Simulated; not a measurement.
# Sn2Ni2Pr, a composed functional +U: a self-consistent calculation at fixed positions

Program: an electronic-structure code (development build), plane waves with its own PAW datasets. The cell is a known structure type with other elements put in, then strained and with its atoms displaced. It was generated, and needn't be a real material.

## Input

Lengths are in Å, energies in eV and positions fractional. Keys for the starting density, mixing and convergence are left out.

```yaml
crystal:
  lattice:
    - [-0.001876, 4.399811, 0.010067]
    - [4.40914, -0.001876, 0.000799]
    - [2.202682, 2.186988, -5.242512]
  atoms:
    - { symbol: Sn, position: [0.350768, 0.339831, 0.260996] }
    - { symbol: Sn, position: [0.602792, 0.598476, 0.728311] }
    - { symbol: Ni, position: [0.290352, 0.772856, 0.479619] }
    - { symbol: Ni, position: [0.725037, 0.164265, 0.502561] }
    - { symbol: Pr, position: [0.045611, 0.026636, 0.967143] }
kpoints:
  mp_grid: { grid: [5, 5, 4], shift: [0.5, 0.5, 0.5] }
magnetization:
  spin_polarized: false
scf:
  occupations: { method: fermi_dirac }
hamiltonian:
  pseudopotentials: { kind: paw }
  xc: { exchange: r2scan, correlation: pbesol }
  hubbard:
    projectors: all-electron-ortho-atomic
    sites:
      - { species: Ni, l: d, u_eff: 5.47 }
      - { species: Pr, l: f, u_eff: 4.44 }
basis:
  ecutwfc: 500
```

## Result

- Free energy: -30748.7678 eV per cell, -6149.7536 eV per atom (its zero depends on the PAW datasets)
- Energy extrapolated to zero smearing: -30748.7242 eV per cell
- Valence electrons: 77
- k-points at the start of the run: 50
- Spin: not polarised

Electrons near each atom are the smooth valence density's integral over a sphere (radii in Å: Sn 1.40, Ni 1.38, Pr 1.40). The spheres may overlap, only waves up to 11 Å⁻¹ are summed, and the values aren't ionic charges.

| Atom | Electrons |
|---|---|
| Sn 1 | 12.51 |
| Sn 2 | 12.56 |
| Ni 3 | 17.97 |
| Ni 4 | 17.93 |
| Pr 5 | 10.29 |

Eigenvalues of the Hubbard occupation matrices (for one spin):

- Ni 3 3d: 0.89 0.91 0.91 0.93 0.94
- Ni 4 3d: 0.90 0.91 0.91 0.93 0.94
- Pr 5 4f: 0.01 0.01 0.01 0.01 0.01 0.01 0.99

Long-wave Fourier components of the smooth valence density, as its integral over the cell times exp(-iG·r), in electrons:

| h k l | d, Å | Re | Im |
|---|---|---|---|
| 0 0 1 | 5.248 | -25.8 | 0.04 |
| 0 1 0 | 4.066 | 4.16 | -1.97 |
| 0 1 1 | 4.064 | -13.1 | -4.78 |
| 1 0 0 | 4.064 | -13.0 | -4.00 |
| 1 0 1 | 4.051 | -0.83 | -2.92 |
| 1 -1 0 | 3.116 | -4.39 | 5.29 |
| 1 1 1 | 3.113 | -3.21 | -0.36 |
| 1 0 -1 | 2.744 | 23.0 | -1.71 |
| 0 1 -1 | 2.741 | 5.71 | -1.38 |
| 0 1 2 | 2.740 | 21.5 | 5.91 |
| 1 0 2 | 2.732 | 15.3 | 3.13 |
| 1 -1 -1 | 2.683 | 27.9 | -9.10 |
| 1 1 0 | 2.682 | 25.6 | 1.13 |
| 1 -1 1 | 2.676 | 27.7 | -4.38 |

This state isn't known to be the ground state.
